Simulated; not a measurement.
# ZnC3H9, r2SCAN: a self-consistent calculation at fixed positions

Program: an electronic-structure code (development build), plane waves with its own PAW datasets. The system is an isolated atom, molecule or cluster in a periodic box.

## Input

Lengths are in Å, energies in eV and positions fractional. Keys for the starting density, mixing and convergence are left out.

```yaml
crystal:
  lattice:
    - [12.325655, 0.0, 0.0]
    - [0.0, 12.986711, 0.0]
    - [0.0, 0.0, 11.095969]
  atoms:
    - { symbol: Zn, position: [0.472483459, 0.483931934, 0.497172408] }
    - { symbol: C, position: [0.398368652, 0.629191084, 0.516029029] }
    - { symbol: H, position: [0.359313561, 0.627646185, 0.60118904] }
    - { symbol: H, position: [0.457936534, 0.687989063, 0.501465595] }
    - { symbol: H, position: [0.334231986, 0.632102968, 0.447355139] }
    - { symbol: C, position: [0.385379263, 0.365150505, 0.423935867] }
    - { symbol: H, position: [0.34929864, 0.323096347, 0.503460269] }
    - { symbol: H, position: [0.328744857, 0.389610229, 0.365177269] }
    - { symbol: H, position: [0.443646122, 0.312010937, 0.381700738] }
    - { symbol: C, position: [0.63026907, 0.471932276, 0.546197048] }
    - { symbol: H, position: [0.638001434, 0.441759009, 0.634822731] }
    - { symbol: H, position: [0.667342938, 0.408246331, 0.486303298] }
    - { symbol: H, position: [0.671255143, 0.541249644, 0.530935907] }
kpoints:
  mp_grid: { grid: [1, 1, 1], shift: [0.0, 0.0, 0.0] }
magnetization:
  spin_polarized: false
scf:
  occupations: { method: gaussian, width: 0.0116 }
  lower_state_search: "off"
hamiltonian:
  pseudopotentials: { kind: paw }
  xc: r2scan
basis:
  ecutwfc: 500
```

## Result

- Free energy: -4222.3055 eV per cell, -324.7927 eV per atom (its zero depends on the PAW datasets)
- Energy extrapolated to zero smearing: -4222.3007 eV per cell
- Valence electrons: 33
- k-points at the start of the run: 1
- Spin: not polarised

Electrons near each atom are the smooth valence density's integral over a sphere (radii in Å: Zn 1.40, C 1.06, H 0.66). The spheres may overlap, only waves up to 11 Å⁻¹ are summed, and the values aren't ionic charges.

| Atom | Electrons |
|---|---|
| Zn 1 | 11.49 |
| C 2 | 4.36 |
| H 3 | 0.90 |
| H 4 | 0.89 |
| H 5 | 0.86 |
| C 6 | 4.41 |
| H 7 | 0.82 |
| H 8 | 0.98 |
| H 9 | 0.86 |
| C 10 | 4.39 |
| H 11 | 0.90 |
| H 12 | 0.80 |
| H 13 | 0.93 |

Long-wave Fourier components of the smooth valence density, as its integral over the cell times exp(-iG·r), in electrons:

| h k l | d, Å | Re | Im |
|---|---|---|---|
| 0 1 0 | 12.987 | -26.7 | -2.71 |
| 1 0 0 | 12.326 | -25.7 | -5.42 |
| 0 0 1 | 11.096 | -30.1 | -0.76 |
| 1 1 0 | 8.940 | 21.5 | 4.34 |
| 1 -1 0 | 8.940 | 20.8 | 0.60 |
| 0 1 1 | 8.436 | 22.1 | 1.77 |
| 0 1 -1 | 8.436 | 27.1 | 2.07 |
| 1 0 1 | 8.247 | 20.7 | 5.46 |
| 1 0 -1 | 8.247 | 26.8 | 4.11 |
| 1 1 1 | 6.962 | -16.0 | -1.56 |
| 1 1 -1 | 6.962 | -24.5 | -5.47 |
| 1 -1 1 | 6.962 | -18.5 | -2.85 |
| 1 -1 -1 | 6.962 | -19.6 | 1.04 |
| 0 2 0 | 6.493 | 13.5 | 4.26 |

This state isn't known to be the ground state.
